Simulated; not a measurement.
# Ga8N7, PBE: a self-consistent calculation at fixed positions

Program: an electronic-structure code (development build), plane waves with its own PAW datasets. The cell is a crystal's, with a point defect. It was generated, and needn't be a real material.

## Input

Lengths are in Å, energies in eV and positions fractional. Keys for the starting density, mixing and convergence are left out.

```yaml
crystal:
  lattice:
    - [0.0, 4.53617951, 4.53617951]
    - [4.53617951, 0.0, 4.53617951]
    - [4.53617951, 4.53617951, 0.0]
  atoms:
    - { symbol: Ga, position: [0.0, 0.0, 0.0] }
    - { symbol: Ga, position: [0.0, 0.0, 0.5] }
    - { symbol: Ga, position: [0.0, 0.5, 0.0] }
    - { symbol: Ga, position: [0.0, 0.5, 0.5], spin: 0.25 }
    - { symbol: Ga, position: [0.5, 0.0, 0.0] }
    - { symbol: Ga, position: [0.5, 0.0, 0.5], spin: 0.25 }
    - { symbol: Ga, position: [0.5, 0.5, 0.0], spin: 0.25 }
    - { symbol: Ga, position: [0.5, 0.5, 0.5], spin: 0.25 }
    - { symbol: "N", position: [0.125, 0.125, 0.125] }
    - { symbol: "N", position: [0.125, 0.125, 0.625] }
    - { symbol: "N", position: [0.125, 0.625, 0.125] }
    - { symbol: "N", position: [0.125, 0.625, 0.625] }
    - { symbol: "N", position: [0.625, 0.125, 0.125] }
    - { symbol: "N", position: [0.625, 0.125, 0.625] }
    - { symbol: "N", position: [0.625, 0.625, 0.125] }
kpoints:
  mp_grid: { grid: [4, 4, 4], shift: [0.0, 0.0, 0.0] }
magnetization:
  spin_polarized: true
scf:
  occupations: { method: fermi_dirac }
hamiltonian:
  pseudopotentials: { kind: paw }
  xc: pbe
basis:
  ecutwfc: 420
total_charge: 2
```

## Result

- Free energy: -32975.7207 eV per cell, -2198.3814 eV per atom (its zero depends on the PAW datasets)
- Energy extrapolated to zero smearing: -32975.6461 eV per cell
- Valence electrons: 137
- k-points at the start of the run: 8
- Spin: collinear, with every site's spin moment under 0.01 μB

Electrons near each atom are the smooth valence density's integral over a sphere (radii in Å: Ga 1.40, N 1.02). The spheres may overlap, only waves up to 11 Å⁻¹ are summed, and the values aren't ionic charges.

| Atom | Electrons |
|---|---|
| Ga 1 | 12.76 |
| Ga 2 | 12.76 |
| Ga 3 | 12.76 |
| Ga 4 | 12.41 |
| Ga 5 | 12.76 |
| Ga 6 | 12.41 |
| Ga 7 | 12.41 |
| Ga 8 | 12.41 |
| N 9 | 4.89 |
| N 10 | 4.89 |
| N 11 | 4.89 |
| N 12 | 4.89 |
| N 13 | 4.89 |
| N 14 | 4.89 |
| N 15 | 4.89 |

Long-wave Fourier components of the smooth valence density, as its integral over the cell times exp(-iG·r), in electrons:

| h k l | d, Å | Re | Im |
|---|---|---|---|
| 0 0 1 | 5.238 | 3.27 | -3.22 |
| 0 1 0 | 5.238 | 3.27 | -3.22 |
| 1 0 0 | 5.238 | 3.27 | -3.22 |
| 1 1 1 | 5.238 | -3.27 | -3.22 |
| 0 1 1 | 4.536 | 0.00 | 4.34 |
| 1 0 1 | 4.536 | 0.00 | 4.34 |
| 1 1 0 | 4.536 | 0.00 | 4.34 |
| 1 2 1 | 3.208 | 3.65 | 0.00 |
| 2 1 1 | 3.208 | 3.65 | 0.00 |
| 0 1 -1 | 3.208 | -3.65 | 0.00 |
| 1 0 -1 | 3.208 | -3.65 | 0.00 |
| 1 1 2 | 3.208 | 3.65 | 0.00 |
| 1 -1 0 | 3.208 | -3.65 | 0.00 |
| 0 1 2 | 2.735 | -2.21 | -2.22 |

This state isn't known to be the ground state.
